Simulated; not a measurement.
# Sb2Rb6, PBEsol: a self-consistent calculation at fixed positions

Program: an electronic-structure code (development build), plane waves with its own PAW datasets. The cell is a known structure type with other elements put in, at an estimated volume. It was generated, and needn't be a real material.

## Input

Lengths are in Å, energies in eV and positions fractional. Keys for the starting density, mixing and convergence are left out.

```yaml
crystal:
  lattice:
    - [3.027317, 5.243467, 0.0]
    - [-3.027317, 5.243467, 0.0]
    - [0.0, 0.0, 10.69216]
  atoms:
    - { symbol: Sb, position: [0.3333, 0.3334, 0.25] }
    - { symbol: Sb, position: [0.6666, 0.6667, 0.75] }
    - { symbol: Rb, position: [0.3333, 0.3334, 0.5833] }
    - { symbol: Rb, position: [0.6666, 0.6667, 0.0833] }
    - { symbol: Rb, position: [0.3333, 0.3334, 0.9167] }
    - { symbol: Rb, position: [0.6667, 0.6667, 0.4167] }
    - { symbol: Rb, position: [0.0, 0.0, 0.25] }
    - { symbol: Rb, position: [0.0, 0.0, 0.75] }
kpoints:
  mp_grid: { grid: [4, 4, 2], shift: [0.0, 0.0, 0.5] }
magnetization:
  spin_polarized: false
scf:
  occupations: { method: fermi_dirac }
  lower_state_search: "off"
hamiltonian:
  pseudopotentials: { kind: paw }
  xc: pbesol
basis:
  ecutwfc: 420
```

## Result

- Free energy: -32120.8758 eV per cell, -4015.1095 eV per atom (its zero depends on the PAW datasets)
- Energy extrapolated to zero smearing: -32120.8698 eV per cell
- Valence electrons: 84
- k-points at the start of the run: 16
- Spin: not polarised

Electrons near each atom are the smooth valence density's integral over a sphere (radii in Å: Sb 1.40, Rb 1.40). The spheres may overlap, only waves up to 11 Å⁻¹ are summed, and the values aren't ionic charges.

| Atom | Electrons |
|---|---|
| Sb 1 | 13.13 |
| Sb 2 | 13.13 |
| Rb 3 | 7.47 |
| Rb 4 | 7.47 |
| Rb 5 | 7.47 |
| Rb 6 | 7.47 |
| Rb 7 | 7.49 |
| Rb 8 | 7.49 |

Long-wave Fourier components of the smooth valence density, as its integral over the cell times exp(-iG·r), in electrons:

| h k l | d, Å | Re | Im |
|---|---|---|---|
| 0 0 2 | 5.346 | -25.7 | 0.00 |
| 1 1 0 | 5.244 | -12.8 | 0.00 |
| 0 1 0 | 5.244 | -12.8 | 0.01 |
| 1 0 0 | 5.244 | -12.8 | -0.01 |
| 1 1 1 | 4.708 | 10.1 | 0.00 |
| 1 1 -1 | 4.708 | -10.1 | 0.00 |
| 0 1 1 | 4.708 | -10.1 | 0.00 |
| 0 1 -1 | 4.708 | 10.1 | 0.00 |
| 1 0 1 | 4.708 | -10.1 | -0.01 |
| 1 0 -1 | 4.708 | 10.1 | 0.00 |
| 1 1 2 | 3.743 | -5.40 | 0.00 |
| 1 1 -2 | 3.743 | -5.40 | 0.00 |
| 1 0 2 | 3.743 | -5.39 | 0.00 |
| 1 0 -2 | 3.743 | -5.39 | 0.00 |

This state isn't known to be the ground state.
